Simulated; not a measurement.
# S4Li2Ti2, r2SCAN: a self-consistent calculation at fixed positions

Program: an electronic-structure code (development build), plane waves with its own PAW datasets. The cell is a known structure type with other elements put in, at an estimated volume. It was generated, and needn't be a real material.

## Input

Lengths are in Å, energies in eV and positions fractional. Keys for the starting density, mixing and convergence are left out.

```yaml
crystal:
  lattice:
    - [1.63642163, 2.83436539, 0.0]
    - [-1.63642163, 2.83436539, 0.0]
    - [0.0, 0.0, 12.67477836]
  atoms:
    - { symbol: S, position: [0.3333, 0.3334, 0.128] }
    - { symbol: S, position: [0.6666, 0.6667, 0.628] }
    - { symbol: S, position: [0.3333, 0.3334, 0.372] }
    - { symbol: S, position: [0.6667, 0.6667, 0.872] }
    - { symbol: Li, position: [0.0, 0.0, 0.0] }
    - { symbol: Li, position: [0.0, 0.0, 0.5] }
    - { symbol: Ti, position: [0.0, 0.0, 0.25] }
    - { symbol: Ti, position: [0.0, 0.0, 0.75] }
kpoints:
  mp_grid: { grid: [6, 6, 2], shift: [0.0, 0.0, 0.5] }
magnetization:
  spin_polarized: false
scf:
  occupations: { method: fermi_dirac, width: 0.0571 }
  lower_state_search: "off"
hamiltonian:
  pseudopotentials: { kind: paw }
  xc: r2scan
basis:
  ecutwfc: 500
```

## Result

- Free energy: -9054.8088 eV per cell, -1131.8511 eV per atom (its zero depends on the PAW datasets)
- Energy extrapolated to zero smearing: -9054.7752 eV per cell
- Valence electrons: 54
- k-points at the start of the run: 21
- Spin: not polarised

Electrons near each atom are the smooth valence density's integral over a sphere (radii in Å: S 1.32, Li 1.40, Ti 1.40). The spheres may overlap, only waves up to 11 Å⁻¹ are summed, and the values aren't ionic charges.

| Atom | Electrons |
|---|---|
| S 1 | 5.55 |
| S 2 | 5.55 |
| S 3 | 5.55 |
| S 4 | 5.55 |
| Li 5 | 2.99 |
| Li 6 | 2.99 |
| Ti 7 | 11.14 |
| Ti 8 | 11.14 |

Long-wave Fourier components of the smooth valence density, as the integral over the cell of the density times exp(-iG·r), in electrons:

| h k l | d, Å | Re | Im |
|---|---|---|---|
| 0 0 2 | 6.337 | -16.6 | 0.00 |
| 0 0 4 | 3.169 | 7.22 | 0.00 |
| 0 1 0 | 2.834 | 12.7 | 0.00 |
| 1 0 0 | 2.834 | 12.7 | 0.00 |
| 1 1 0 | 2.834 | 12.7 | 0.00 |
| 0 1 1 | 2.766 | -5.75 | 0.00 |
| 0 1 -1 | 2.766 | 5.75 | 0.00 |
| 1 0 1 | 2.766 | -5.75 | 0.00 |
| 1 0 -1 | 2.766 | 5.75 | 0.00 |
| 1 1 1 | 2.766 | 5.75 | 0.00 |
| 1 1 -1 | 2.766 | -5.75 | 0.00 |
| 0 1 2 | 2.587 | -9.19 | 0.00 |
| 0 1 -2 | 2.587 | -9.19 | 0.00 |
| 1 0 2 | 2.587 | -9.19 | 0.00 |

This state isn't known to be the ground state.
